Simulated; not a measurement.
# Nb2Cu4Se8K2, r2SCAN: a self-consistent calculation at fixed positions

Program: an electronic-structure code (development build), plane waves with its own PAW datasets. The cell is a slab in vacuum. It was generated, and needn't be a real material.

## Input

Lengths are in Å, energies in eV and positions fractional. Keys for the starting density, mixing and convergence are left out.

```yaml
crystal:
  lattice:
    - [10.031486, 0.0, 0.0]
    - [0.031995, 7.798842, 0.0]
    - [0.0, 0.0, 21.31598518]
  atoms:
    - { symbol: Nb, position: [0.247758, 0.758192, 0.40890612] }
    - { symbol: Nb, position: [0.838519, 0.245298, 0.46377877] }
    - { symbol: Cu, position: [0.036513, 0.002653, 0.43181273] }
    - { symbol: Cu, position: [0.03691, 0.502804, 0.43159891] }
    - { symbol: Se, position: [0.093, 0.746298, 0.49666211] }
    - { symbol: Se, position: [0.074818, 0.254488, 0.49925099] }
    - { symbol: K, position: [0.738961, 0.753917, 0.54701362] }
    - { symbol: K, position: [0.413758, 0.248291, 0.45174836] }
    - { symbol: Se, position: [0.470917, 0.746922, 0.44423183] }
    - { symbol: Se, position: [0.693083, 0.245309, 0.55363266] }
    - { symbol: Cu, position: [0.321745, 0.748735, 0.53743219] }
    - { symbol: Cu, position: [0.928356, 0.241496, 0.58984201] }
    - { symbol: Se, position: [0.364515, 0.011447, 0.59952309] }
    - { symbol: Se, position: [0.799547, 0.991872, 0.40341555] }
    - { symbol: Se, position: [0.36075, 0.484273, 0.60123823] }
    - { symbol: Se, position: [0.797276, 0.506792, 0.39876177] }
kpoints:
  mp_grid: { grid: [2, 3, 1], shift: [0.5, 0.5, 0.0] }
magnetization:
  spin_polarized: false
scf:
  occupations: { method: fermi_dirac }
  lower_state_search: "off"
hamiltonian:
  pseudopotentials: { kind: paw }
  xc: r2scan
efield:
  axis: 3
  dipole_correction: true
basis:
  ecutwfc: 500
```

## Result

- Free energy: -82563.5461 eV per cell, -5160.2216 eV per atom (its zero depends on the PAW datasets)
- Energy extrapolated to zero smearing: -82563.3724 eV per cell
- Valence electrons: 248
- k-points at the start of the run: 3
- Spin: not polarised

Electrons near each atom are the smooth valence density's integral over a sphere (radii in Å: Nb 1.40, Cu 1.40, Se 1.40, K 1.40). The spheres may overlap, only waves up to 11 Å⁻¹ are summed, and the values aren't ionic charges.

| Atom | Electrons |
|---|---|
| Nb 1 | 11.22 |
| Nb 2 | 11.45 |
| Cu 3 | 18.47 |
| Cu 4 | 18.46 |
| Se 5 | 15.15 |
| Se 6 | 15.17 |
| K 7 | 7.78 |
| K 8 | 7.78 |
| Se 9 | 15.09 |
| Se 10 | 15.07 |
| Cu 11 | 18.48 |
| Cu 12 | 18.21 |
| Se 13 | 14.72 |
| Se 14 | 15.08 |
| Se 15 | 14.72 |
| Se 16 | 15.00 |

Long-wave Fourier components of the smooth valence density, as its integral over the cell times exp(-iG·r), in electrons:

| h k l | d, Å | Re | Im |
|---|---|---|---|
| 0 0 1 | 21.316 | -222 | -11.4 |
| 0 0 2 | 10.658 | 153 | 20.4 |
| 1 0 0 | 10.031 | 38.3 | -12.7 |
| 1 0 1 | 9.076 | -22.5 | -8.95 |
| 1 0 -1 | 9.076 | -49.7 | 34.7 |
| 0 1 0 | 7.799 | 1.41 | -1.26 |
| 0 1 1 | 7.324 | 15.4 | 0.91 |
| 0 1 -1 | 7.324 | -18.5 | -0.42 |
| 1 0 2 | 7.305 | 10.3 | 23.1 |
| 1 0 -2 | 7.305 | 49.1 | -49.8 |
| 0 0 3 | 7.105 | -65.4 | -25.2 |
| 0 1 2 | 6.294 | -25.6 | 1.53 |
| 0 1 -2 | 6.294 | 28.8 | 3.39 |
| 1 1 0 | 6.169 | 47.0 | -29.8 |

This state isn't known to be the ground state.
